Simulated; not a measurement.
# CaSb2O6, PBEsol: a self-consistent calculation at fixed positions

Program: an electronic-structure code (development build), plane waves with its own PAW datasets. The cell is strained, with displaced atoms. It was generated, and needn't be a real material.

## Input

Lengths are in Å, energies in eV and positions fractional. Keys for the starting density, mixing and convergence are left out.

```yaml
crystal:
  lattice:
    - [5.18477, 0.059589, 0.077591]
    - [-2.540779, 4.418261, -0.12712]
    - [0.074358, -0.097737, 5.051494]
  atoms:
    - { symbol: Ca, position: [0.996458, 0.013829, 0.984226] }
    - { symbol: Sb, position: [0.31718, 0.675935, 0.519474] }
    - { symbol: Sb, position: [0.653545, 0.312466, 0.51176] }
    - { symbol: O, position: [0.400684, 0.994621, 0.275302] }
    - { symbol: O, position: [0.018828, 0.37283, 0.32657] }
    - { symbol: O, position: [0.649933, 0.643105, 0.324622] }
    - { symbol: O, position: [0.984276, 0.585395, 0.717103] }
    - { symbol: O, position: [0.621359, 0.022213, 0.726132] }
    - { symbol: O, position: [0.358002, 0.352807, 0.714322] }
kpoints:
  mp_grid: { grid: [4, 4, 4], shift: [0.0, 0.0, 0.0] }
magnetization:
  spin_polarized: false
scf:
  occupations: { method: cold, width: 0.2824 }
  lower_state_search: "off"
hamiltonian:
  pseudopotentials: { kind: paw }
  xc: pbesol
basis:
  ecutwfc: 420
```

## Result

- Free energy: -17974.8219 eV per cell, -1997.2024 eV per atom (its zero depends on the PAW datasets)
- Energy extrapolated to zero smearing: -17974.8219 eV per cell
- Valence electrons: 76
- k-points at the start of the run: 36
- Spin: not polarised

Electrons near each atom are the smooth valence density's integral over a sphere (radii in Å: Ca 1.40, Sb 1.40, O 0.95). The spheres may overlap, only waves up to 11 Å⁻¹ are summed, and the values aren't ionic charges.

| Atom | Electrons |
|---|---|
| Ca 1 | 8.42 |
| Sb 2 | 14.54 |
| Sb 3 | 14.79 |
| O 4 | 5.80 |
| O 5 | 5.89 |
| O 6 | 5.73 |
| O 7 | 5.92 |
| O 8 | 5.88 |
| O 9 | 5.80 |

Long-wave Fourier components of the smooth valence density, as its integral over the cell times exp(-iG·r), in electrons:

| h k l | d, Å | Re | Im |
|---|---|---|---|
| 0 0 1 | 5.047 | -24.9 | 3.98 |
| 1 0 0 | 4.524 | -7.75 | -0.21 |
| 0 1 0 | 4.445 | -6.32 | -2.74 |
| 1 -1 0 | 4.431 | -11.4 | 0.89 |
| 1 -1 1 | 3.408 | 17.7 | -0.98 |
| 0 1 -1 | 3.403 | 14.7 | 1.56 |
| 1 0 1 | 3.379 | 15.8 | 0.28 |
| 1 0 -1 | 3.358 | 14.6 | -0.05 |
| 0 1 1 | 3.272 | 18.6 | -1.28 |
| 1 -1 -1 | 3.257 | 16.4 | 1.43 |
| 1 1 0 | 2.599 | 5.47 | 1.59 |
| 2 -1 0 | 2.591 | 12.3 | 3.79 |
| 1 -2 0 | 2.546 | 8.78 | 1.00 |
| 0 0 2 | 2.523 | 0.35 | 1.17 |

This state isn't known to be the ground state.
